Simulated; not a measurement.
# Ca4Pt2Cl6, a composed functional: a self-consistent calculation at fixed positions

Program: an electronic-structure code (development build), plane waves with its own PAW datasets. The cell is a known structure type with other elements put in, at an estimated volume. It was generated, and needn't be a real material.

## Input

Lengths are in Å, energies in eV and positions fractional. Keys for the starting density, mixing and convergence are left out.

```yaml
crystal:
  lattice:
    - [9.149371, 0.0, 0.0]
    - [-4.574685, 7.923591, 0.0]
    - [0.0, 0.0, 4.566891]
  atoms:
    - { symbol: Ca, position: [0.0, 0.0, 0.5] }
    - { symbol: Ca, position: [0.5, 0.5, 0.0] }
    - { symbol: Ca, position: [0.0, 0.5, 0.0] }
    - { symbol: Ca, position: [0.5, 0.0, 0.0] }
    - { symbol: Pt, position: [0.3333, 0.6667, 0.0] }
    - { symbol: Pt, position: [0.6666, 0.3333, 0.0] }
    - { symbol: Cl, position: [0.165, 0.33, 0.0] }
    - { symbol: Cl, position: [0.835, 0.165, 0.0] }
    - { symbol: Cl, position: [0.67, 0.835, 0.0] }
    - { symbol: Cl, position: [0.835, 0.67, 0.0] }
    - { symbol: Cl, position: [0.165, 0.835, 0.0] }
    - { symbol: Cl, position: [0.33, 0.165, 0.0] }
kpoints:
  mp_grid: { grid: [3, 3, 4], shift: [0.0, 0.0, 0.5] }
magnetization:
  spin_polarized: false
scf:
  occupations: { method: gaussian, width: 0.1644 }
  lower_state_search: "off"
hamiltonian:
  pseudopotentials: { kind: paw }
  xc:
    exchange: { pbe: { weight: 1.0, kappa: 0.855, mu: 0.2561 } }
    correlation: lyp
basis:
  ecutwfc: 420
```

## Result

- Free energy: -38989.9661 eV per cell, -3249.1638 eV per atom (its zero depends on the PAW datasets)
- Energy extrapolated to zero smearing: -38989.9509 eV per cell
- Valence electrons: 118
- k-points at the start of the run: 8
- Spin: not polarised

Electrons near each atom are the smooth valence density's integral over a sphere (radii in Å: Ca 1.40, Pt 1.40, Cl 1.28). The spheres may overlap, only waves up to 11 Å⁻¹ are summed, and the values aren't ionic charges.

| Atom | Electrons |
|---|---|
| Ca 1 | 8.15 |
| Ca 2 | 8.75 |
| Ca 3 | 8.75 |
| Ca 4 | 8.75 |
| Pt 5 | 17.04 |
| Pt 6 | 17.04 |
| Cl 7 | 6.34 |
| Cl 8 | 6.34 |
| Cl 9 | 6.34 |
| Cl 10 | 6.34 |
| Cl 11 | 6.34 |
| Cl 12 | 6.34 |

Long-wave Fourier components of the smooth valence density, as its integral over the cell times exp(-iG·r), in electrons:

| h k l | d, Å | Re | Im |
|---|---|---|---|
| 0 1 0 | 7.924 | -10.1 | 0.00 |
| 1 0 0 | 7.924 | -10.1 | -0.01 |
| 1 -1 0 | 7.924 | -10.1 | -0.01 |
| 1 1 0 | 4.575 | 18.4 | 0.01 |
| 1 -2 0 | 4.575 | 18.4 | 0.01 |
| 2 -1 0 | 4.575 | 18.4 | 0.02 |
| 0 0 1 | 4.567 | 76.0 | 0.00 |
| 0 2 0 | 3.962 | -1.00 | 0.00 |
| 2 0 0 | 3.962 | -0.99 | -0.01 |
| 2 -2 0 | 3.962 | -0.99 | -0.01 |
| 0 1 1 | 3.957 | -21.8 | 0.00 |
| 0 1 -1 | 3.957 | -21.8 | 0.00 |
| 1 0 1 | 3.957 | -21.8 | 0.00 |
| 1 0 -1 | 3.957 | -21.8 | 0.00 |

This state isn't known to be the ground state.
